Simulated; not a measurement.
# Ba2Ga2Ge2H2, PBE: a self-consistent calculation at fixed positions

Program: an electronic-structure code (development build), plane waves with its own PAW datasets. The cell is a crystal's, with a point defect. It was generated, and needn't be a real material.

## Input

Lengths are in Å, energies in eV and positions fractional. Keys for the starting density, mixing and convergence are left out.

```yaml
crystal:
  lattice:
    - [6.666473, 3.848292, 0.001978]
    - [-2.223564, 3.850727, -0.001006]
    - [0.001796, -0.000361, 5.348772]
  atoms:
    - { symbol: Ba, position: [0.331977, 0.002451, 0.548525] }
    - { symbol: Ga, position: [0.832162, 0.505139, 0.559561] }
    - { symbol: Ba, position: [0.002461, 0.007721, 0.999247] }
    - { symbol: Ga, position: [0.504181, 0.499014, 0.999503] }
    - { symbol: Ge, position: [0.166802, 0.504178, 0.449431] }
    - { symbol: Ge, position: [0.66577, 0.003141, 0.441183] }
    - { symbol: H, position: [0.337749, 0.006402, 0.882839] }
    - { symbol: H, position: [0.835704, 0.506117, 0.882425] }
kpoints:
  mp_grid: { grid: [3, 4, 4], shift: [0.5, 0.5, 0.0] }
magnetization:
  spin_polarized: false
scf:
  occupations: { method: fermi_dirac }
  lower_state_search: "off"
hamiltonian:
  pseudopotentials: { kind: paw }
  xc: pbe
basis:
  ecutwfc: 420
```

## Result

- Free energy: -28083.6103 eV per cell, -3510.4513 eV per atom (its zero depends on the PAW datasets)
- Energy extrapolated to zero smearing: -28083.5513 eV per cell
- Valence electrons: 76
- k-points at the start of the run: 24
- Spin: not polarised

Electrons near each atom are the smooth valence density's integral over a sphere (radii in Å: Ba 1.40, Ga 1.40, Ge 1.40, H 0.66). The spheres may overlap, only waves up to 11 Å⁻¹ are summed, and the values aren't ionic charges.

| Atom | Electrons |
|---|---|
| Ba 1 | 7.86 |
| Ga 2 | 12.05 |
| Ba 3 | 7.33 |
| Ga 4 | 11.49 |
| Ge 5 | 13.08 |
| Ge 6 | 12.88 |
| H 7 | 0.73 |
| H 8 | 0.66 |

Long-wave Fourier components of the smooth valence density, as the integral over the cell of the density times exp(-iG·r), in electrons:

| h k l | d, Å | Re | Im |
|---|---|---|---|
| 1 0 0 | 7.697 | -2.10 | 3.43 |
| 0 0 1 | 5.349 | -20.8 | -0.72 |
| 0 1 0 | 4.447 | -9.80 | -0.02 |
| 1 0 1 | 4.394 | -8.61 | -2.09 |
| 1 0 -1 | 4.391 | -5.85 | -4.80 |
| 1 -1 0 | 3.851 | -4.44 | 3.68 |
| 1 1 0 | 3.850 | -4.39 | 4.31 |
| 2 0 0 | 3.849 | -4.45 | -5.18 |
| 0 1 -1 | 3.420 | -0.12 | 2.21 |
| 0 1 1 | 3.419 | -0.27 | -3.34 |
| 1 -1 1 | 3.126 | 38.2 | -5.44 |
| 1 1 -1 | 3.125 | 17.0 | -7.74 |
| 2 0 1 | 3.125 | 17.2 | 6.73 |
| 1 1 1 | 3.125 | 37.9 | -6.95 |

This state isn't known to be the ground state.
